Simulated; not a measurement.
# Pt4Cd4Sr4, PBE: a self-consistent calculation at fixed positions

Program: an electronic-structure code (development build), plane waves with its own PAW datasets. The cell is disordered. It was generated, and needn't be a real material.

## Input

Lengths are in Å, energies in eV and positions fractional. Keys for the starting density, mixing and convergence are left out.

```yaml
crystal:
  lattice:
    - [5.645249, -0.056875, 0.136883]
    - [0.932643, 8.028467, -0.59668]
    - [-0.248443, 1.135752, 7.111211]
  atoms:
    - { symbol: Pt, position: [0.12028, 0.754973, 0.693009] }
    - { symbol: Pt, position: [0.042269, 0.013571, 0.918759] }
    - { symbol: Pt, position: [0.552203, 0.577633, 0.654288] }
    - { symbol: Pt, position: [0.528805, 0.951411, 0.902267] }
    - { symbol: Cd, position: [0.11054, 0.488782, 0.469773] }
    - { symbol: Cd, position: [0.291966, 0.051315, 0.561608] }
    - { symbol: Cd, position: [0.851356, 0.895727, 0.383339] }
    - { symbol: Cd, position: [0.205429, 0.376303, 0.849746] }
    - { symbol: Sr, position: [0.664241, 0.256699, 0.099315] }
    - { symbol: Sr, position: [0.36749, 0.777805, 0.272385] }
    - { symbol: Sr, position: [0.88312, 0.641016, 0.057866] }
    - { symbol: Sr, position: [0.765963, 0.221185, 0.589239] }
kpoints:
  mp_grid: { grid: [3, 3, 3], shift: [0.0, 0.0, 0.0] }
magnetization:
  spin_polarized: false
scf:
  occupations: { method: fermi_dirac, width: 0.0716 }
  lower_state_search: "off"
hamiltonian:
  pseudopotentials: { kind: paw }
  xc: pbe
basis:
  ecutwfc: 420
```

## Result

- Free energy: -97287.9949 eV per cell, -8107.3329 eV per atom (its zero depends on the PAW datasets)
- Energy extrapolated to zero smearing: -97287.9420 eV per cell
- Valence electrons: 192
- k-points at the start of the run: 14
- Spin: not polarised

Electrons near each atom are the smooth valence density's integral over a sphere (radii in Å: Pt 1.40, Cd 1.40, Sr 1.40). The spheres may overlap, only waves up to 11 Å⁻¹ are summed, and the values aren't ionic charges.

| Atom | Electrons |
|---|---|
| Pt 1 | 16.87 |
| Pt 2 | 16.83 |
| Pt 3 | 16.76 |
| Pt 4 | 16.83 |
| Cd 5 | 18.76 |
| Cd 6 | 18.79 |
| Cd 7 | 18.79 |
| Cd 8 | 18.71 |
| Sr 9 | 8.04 |
| Sr 10 | 8.11 |
| Sr 11 | 8.10 |
| Sr 12 | 8.11 |

Long-wave Fourier components of the smooth valence density, as its integral over the cell times exp(-iG·r), in electrons:

| h k l | d, Å | Re | Im |
|---|---|---|---|
| 0 1 0 | 8.034 | 16.3 | 17.3 |
| 0 0 1 | 7.181 | -19.0 | 40.9 |
| 1 0 0 | 5.616 | 18.0 | -24.4 |
| 0 1 1 | 5.584 | 16.8 | -14.5 |
| 0 1 -1 | 5.151 | 5.75 | -7.52 |
| 1 1 0 | 4.847 | -8.01 | 13.2 |
| 1 0 -1 | 4.468 | -34.2 | 14.2 |
| 1 -1 0 | 4.392 | 1.79 | 4.95 |
| 1 0 1 | 4.380 | 21.0 | 4.67 |
| 1 1 1 | 4.077 | 7.61 | -1.66 |
| 0 2 0 | 4.017 | 32.4 | 13.3 |
| 1 1 -1 | 3.961 | -13.0 | -5.63 |
| 1 -1 -1 | 3.852 | -0.49 | -1.31 |
| 1 -1 1 | 3.650 | 5.58 | 9.19 |

This state isn't known to be the ground state.
